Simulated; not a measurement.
# Ga2Mo6, r2SCAN: a self-consistent calculation at fixed positions

Program: an electronic-structure code (development build), plane waves with its own PAW datasets. The cell is strained, with displaced atoms. It was generated, and needn't be a real material.

## Input

Lengths are in Å, energies in eV and positions fractional. Keys for the starting density, mixing and convergence are left out.

```yaml
crystal:
  lattice:
    - [5.020242, -0.031981, 0.018226]
    - [-0.031981, 5.057935, 0.00227]
    - [0.018226, 0.00227, 5.15512]
  atoms:
    - { symbol: Ga, position: [0.996672, 0.983129, 0.063313] }
    - { symbol: Ga, position: [0.449433, 0.48132, 0.449175] }
    - { symbol: Mo, position: [0.229956, 0.997191, 0.554804] }
    - { symbol: Mo, position: [0.482612, 0.772236, 0.02092] }
    - { symbol: Mo, position: [0.717611, 0.044391, 0.527177] }
    - { symbol: Mo, position: [0.430365, 0.237399, 0.99053] }
    - { symbol: Mo, position: [0.059392, 0.517231, 0.790973] }
    - { symbol: Mo, position: [0.97431, 0.556139, 0.2867] }
kpoints:
  mp_grid: { grid: [4, 4, 4], shift: [0.0, 0.0, 0.5] }
magnetization:
  spin_polarized: false
scf:
  occupations: { method: fermi_dirac }
  lower_state_search: "off"
hamiltonian:
  pseudopotentials: { kind: paw }
  xc: r2scan
basis:
  ecutwfc: 500
```

## Result

- Free energy: -37384.3817 eV per cell, -4673.0477 eV per atom (its zero depends on the PAW datasets)
- Energy extrapolated to zero smearing: -37384.3018 eV per cell
- Valence electrons: 110
- k-points at the start of the run: 32
- Spin: not polarised

Electrons near each atom are the smooth valence density's integral over a sphere (radii in Å: Ga 1.40, Mo 1.40). The spheres may overlap, only waves up to 11 Å⁻¹ are summed, and the values aren't ionic charges.

| Atom | Electrons |
|---|---|
| Ga 1 | 12.53 |
| Ga 2 | 12.50 |
| Mo 3 | 12.82 |
| Mo 4 | 12.82 |
| Mo 5 | 12.70 |
| Mo 6 | 12.94 |
| Mo 7 | 12.79 |
| Mo 8 | 12.76 |

Long-wave Fourier components of the smooth valence density, as its integral over the cell times exp(-iG·r), in electrons:

| h k l | d, Å | Re | Im |
|---|---|---|---|
| 0 0 1 | 5.155 | 0.69 | -3.08 |
| 0 1 0 | 5.058 | 2.77 | 2.00 |
| 1 0 0 | 5.020 | -0.09 | -11.7 |
| 0 1 1 | 3.612 | 7.30 | 7.13 |
| 1 0 1 | 3.609 | 7.26 | -3.93 |
| 0 1 -1 | 3.608 | -1.33 | 0.51 |
| 1 -1 0 | 3.586 | 0.65 | -1.66 |
| 1 0 -1 | 3.584 | -3.60 | -2.51 |
| 1 1 0 | 3.540 | -0.80 | 10.3 |
| 1 -1 1 | 2.950 | 0.53 | -7.21 |
| 1 -1 -1 | 2.938 | 5.49 | 6.49 |
| 1 1 1 | 2.926 | -5.53 | -8.33 |
| 1 1 -1 | 2.911 | -4.59 | 1.74 |
| 0 0 2 | 2.578 | 24.8 | -2.12 |

This state isn't known to be the ground state.
